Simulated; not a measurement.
# Tb2Mn3SiGa2, PBE: a self-consistent calculation at fixed positions

Program: an electronic-structure code (development build), plane waves with its own PAW datasets. The cell is a crystal's, with a point defect. It was generated, and needn't be a real material.

## Input

Lengths are in Å, energies in eV and positions fractional. Keys for the starting density, mixing and convergence are left out.

```yaml
crystal:
  lattice:
    - [7.077095, -0.034762, 0.089119]
    - [-3.568653, 6.268051, -0.019192]
    - [0.054492, 0.01791, 4.367737]
  atoms:
    - { symbol: Tb, position: [0.575634, 0.019435, 0.55703] }
    - { symbol: Tb, position: [0.420455, 0.415049, 0.535856] }
    - { symbol: Mn, position: [0.280079, 0.02789, 0.984064] }
    - { symbol: Mn, position: [0.756997, 0.745809, 0.000527] }
    - { symbol: Mn, position: [0.004732, 0.257333, 0.992454] }
    - { symbol: Si, position: [0.014866, 0.973073, 0.524225] }
    - { symbol: Ga, position: [0.319193, 0.656732, 0.984982] }
    - { symbol: Ga, position: [0.646305, 0.31296, 0.996835] }
kpoints:
  mp_grid: { grid: [3, 3, 4], shift: [0.5, 0.5, 0.0] }
magnetization:
  spin_polarized: false
scf:
  occupations: { method: fermi_dirac }
  lower_state_search: "off"
hamiltonian:
  pseudopotentials: { kind: paw }
  xc: pbe
basis:
  ecutwfc: 420
```

## Result

- Free energy: -39770.2857 eV per cell, -4971.2857 eV per atom (its zero depends on the PAW datasets)
- Energy extrapolated to zero smearing: -39769.2619 eV per cell
- Valence electrons: 113
- k-points at the start of the run: 19
- Spin: not polarised

Electrons near each atom are the smooth valence density's integral over a sphere (radii in Å: Tb 1.40, Mn 1.40, Si 1.40, Ga 1.40). The spheres may overlap, only waves up to 11 Å⁻¹ are summed, and the values aren't ionic charges.

| Atom | Electrons |
|---|---|
| Tb 1 | 16.89 |
| Tb 2 | 16.84 |
| Mn 3 | 14.29 |
| Mn 4 | 14.00 |
| Mn 5 | 14.00 |
| Si 6 | 2.99 |
| Ga 7 | 11.93 |
| Ga 8 | 12.17 |

Long-wave Fourier components of the smooth valence density, as its integral over the cell times exp(-iG·r), in electrons:

| h k l | d, Å | Re | Im |
|---|---|---|---|
| 0 1 0 | 6.250 | 6.51 | -13.4 |
| 1 -1 0 | 6.184 | 5.00 | 3.18 |
| 1 0 0 | 6.131 | -26.5 | -2.14 |
| 0 0 1 | 4.367 | 28.6 | 11.9 |
| 1 -2 0 | 3.606 | -13.3 | -15.6 |
| 1 0 1 | 3.601 | 21.2 | -7.18 |
| 1 -1 1 | 3.597 | -3.29 | -6.10 |
| 0 1 1 | 3.594 | 0.61 | 7.61 |
| 1 1 0 | 3.575 | 0.21 | 0.98 |
| 0 1 -1 | 3.566 | -3.79 | 1.93 |
| 2 -1 0 | 3.538 | 8.37 | 11.4 |
| 1 -1 -1 | 3.537 | -0.34 | -2.46 |
| 1 0 -1 | 3.514 | 18.5 | 6.07 |
| 0 2 0 | 3.125 | -2.75 | 2.64 |

This state isn't known to be the ground state.
